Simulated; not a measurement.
# O2Na2H2, PBEsol: a self-consistent calculation at fixed positions

Program: an electronic-structure code (development build), plane waves with its own PAW datasets. The cell is strained, with displaced atoms. It was generated, and needn't be a real material.

## Input

Lengths are in Å, energies in eV and positions fractional. Keys for the starting density, mixing and convergence are left out.

```yaml
crystal:
  lattice:
    - [3.191355, 0.006785, 0.079226]
    - [0.006773, 3.52847, -0.032716]
    - [1.410047, -0.051759, 5.615503]
  atoms:
    - { symbol: O, position: [0.90432, 0.261562, 0.232076] }
    - { symbol: O, position: [0.070045, 0.748263, 0.772072] }
    - { symbol: Na, position: [0.515734, 0.258087, 0.837844] }
    - { symbol: Na, position: [0.554404, 0.760215, 0.187516] }
    - { symbol: H, position: [0.634809, 0.248594, 0.409806] }
    - { symbol: H, position: [0.305057, 0.748948, 0.610931] }
kpoints:
  mp_grid: { grid: [6, 5, 3], shift: [0.0, 0.5, 0.5] }
magnetization:
  spin_polarized: false
scf:
  occupations: { method: fermi_dirac, width: 0.0383 }
  lower_state_search: "off"
hamiltonian:
  pseudopotentials: { kind: paw }
  xc: pbesol
basis:
  ecutwfc: 420
```

## Result

- Free energy: -4106.1821 eV per cell, -684.3637 eV per atom (its zero depends on the PAW datasets)
- Energy extrapolated to zero smearing: -4106.1821 eV per cell
- Valence electrons: 32
- k-points at the start of the run: 46
- Spin: not polarised

Electrons near each atom are the smooth valence density's integral over a sphere (radii in Å: O 0.95, Na 1.40, H 0.66). The spheres may overlap, only waves up to 11 Å⁻¹ are summed, and the values aren't ionic charges.

| Atom | Electrons |
|---|---|
| O 1 | 5.64 |
| O 2 | 5.73 |
| Na 3 | 8.40 |
| Na 4 | 8.57 |
| H 5 | 0.72 |
| H 6 | 0.92 |

Long-wave Fourier components of the smooth valence density, as its integral over the cell times exp(-iG·r), in electrons:

| h k l | d, Å | Re | Im |
|---|---|---|---|
| 0 0 1 | 5.578 | 7.42 | -0.50 |
| 0 1 0 | 3.528 | -0.32 | 0.01 |
| 1 0 0 | 3.076 | -5.44 | 3.49 |
| 1 0 1 | 3.062 | 2.06 | 1.88 |
| 0 1 -1 | 3.008 | -2.22 | -0.37 |
| 0 1 1 | 2.956 | 2.17 | -1.19 |
| 0 0 2 | 2.789 | -15.8 | 1.41 |
| 1 0 -1 | 2.432 | -9.83 | 0.63 |
| 1 0 2 | 2.412 | 1.55 | -3.36 |
| 1 1 0 | 2.329 | 2.58 | 0.73 |
| 1 -1 1 | 2.315 | 16.4 | -2.09 |
| 1 1 1 | 2.311 | -16.4 | 3.62 |
| 1 -1 0 | 2.308 | -3.15 | -0.79 |
| 0 1 -2 | 2.209 | -8.03 | -1.06 |

This state isn't known to be the ground state.
